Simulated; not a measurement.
# O8V2Yb2, PBE: a self-consistent calculation at fixed positions

Program: an electronic-structure code (development build), plane waves with its own PAW datasets. The cell matches entry 1527818 of the Crystallography Open Database, at 1.028 times its volume per atom.

## Input

Lengths are in Å, energies in eV and positions fractional. Keys for the starting density, mixing and convergence are left out.

```yaml
crystal:
  lattice:
    - [-3.552564, 3.552564, 3.143817]
    - [3.552564, -3.552564, 3.143817]
    - [3.552564, 3.552564, -3.143817]
  atoms:
    - { symbol: O, position: [0.54, 0.35, 0.19] }
    - { symbol: O, position: [0.1, 0.41, 0.31] }
    - { symbol: O, position: [0.16, 0.35, 0.81] }
    - { symbol: O, position: [0.1, 0.79, 0.69] }
    - { symbol: O, position: [0.21, 0.9, 0.31] }
    - { symbol: O, position: [0.65, 0.46, 0.81] }
    - { symbol: O, position: [0.59, 0.9, 0.69] }
    - { symbol: O, position: [0.65, 0.84, 0.19] }
    - { symbol: V, position: [0.5, 0.5, 0.0] }
    - { symbol: V, position: [0.25, 0.75, 0.5] }
    - { symbol: Yb, position: [0.0, 0.0, 0.0] }
    - { symbol: Yb, position: [0.75, 0.25, 0.5] }
kpoints:
  mp_grid: { grid: [4, 4, 4], shift: [0.0, 0.0, 0.0] }
magnetization:
  spin_polarized: false
scf:
  occupations: { method: fermi_dirac }
  lower_state_search: "off"
hamiltonian:
  pseudopotentials: { kind: paw }
  xc: pbe
basis:
  ecutwfc: 420
```

## Result

- Free energy: -37966.1117 eV per cell, -3163.8426 eV per atom (its zero depends on the PAW datasets)
- Energy extrapolated to zero smearing: -37965.7970 eV per cell
- Valence electrons: 122
- k-points at the start of the run: 13
- Spin: not polarised

Electrons near each atom are the smooth valence density's integral over a sphere (radii in Å: O 0.95, V 1.40, Yb 1.40). The spheres may overlap, only waves up to 11 Å⁻¹ are summed, and the values aren't ionic charges.

| Atom | Electrons |
|---|---|
| O 1 | 5.78 |
| O 2 | 5.78 |
| O 3 | 5.78 |
| O 4 | 5.78 |
| O 5 | 5.78 |
| O 6 | 5.78 |
| O 7 | 5.78 |
| O 8 | 5.78 |
| V 9 | 15.87 |
| V 10 | 15.87 |
| Yb 11 | 21.92 |
| Yb 12 | 21.92 |

Long-wave Fourier components of the smooth valence density, as its integral over the cell times exp(-iG·r), in electrons:

| h k l | d, Å | Re | Im |
|---|---|---|---|
| 0 1 0 | 4.709 | 6.30 | -6.30 |
| 0 1 -1 | 4.709 | 6.30 | 6.30 |
| 1 0 0 | 4.709 | 6.30 | 6.30 |
| 1 0 -1 | 4.709 | 6.30 | -6.30 |
| 1 -1 1 | 3.553 | 59.0 | 0.00 |
| 1 -1 -1 | 3.553 | 59.0 | 0.00 |
| 0 1 1 | 2.836 | 2.05 | 2.05 |
| 0 1 -2 | 2.836 | 2.05 | -2.05 |
| 1 0 1 | 2.836 | 2.05 | -2.05 |
| 1 0 -2 | 2.836 | 2.05 | 2.05 |
| 1 -2 0 | 2.836 | 2.05 | -2.05 |
| 1 -2 1 | 2.836 | 2.05 | 2.05 |
| 2 -1 0 | 2.836 | 2.05 | -2.05 |
| 2 -1 -1 | 2.836 | 2.05 | 2.05 |

This state isn't known to be the ground state.
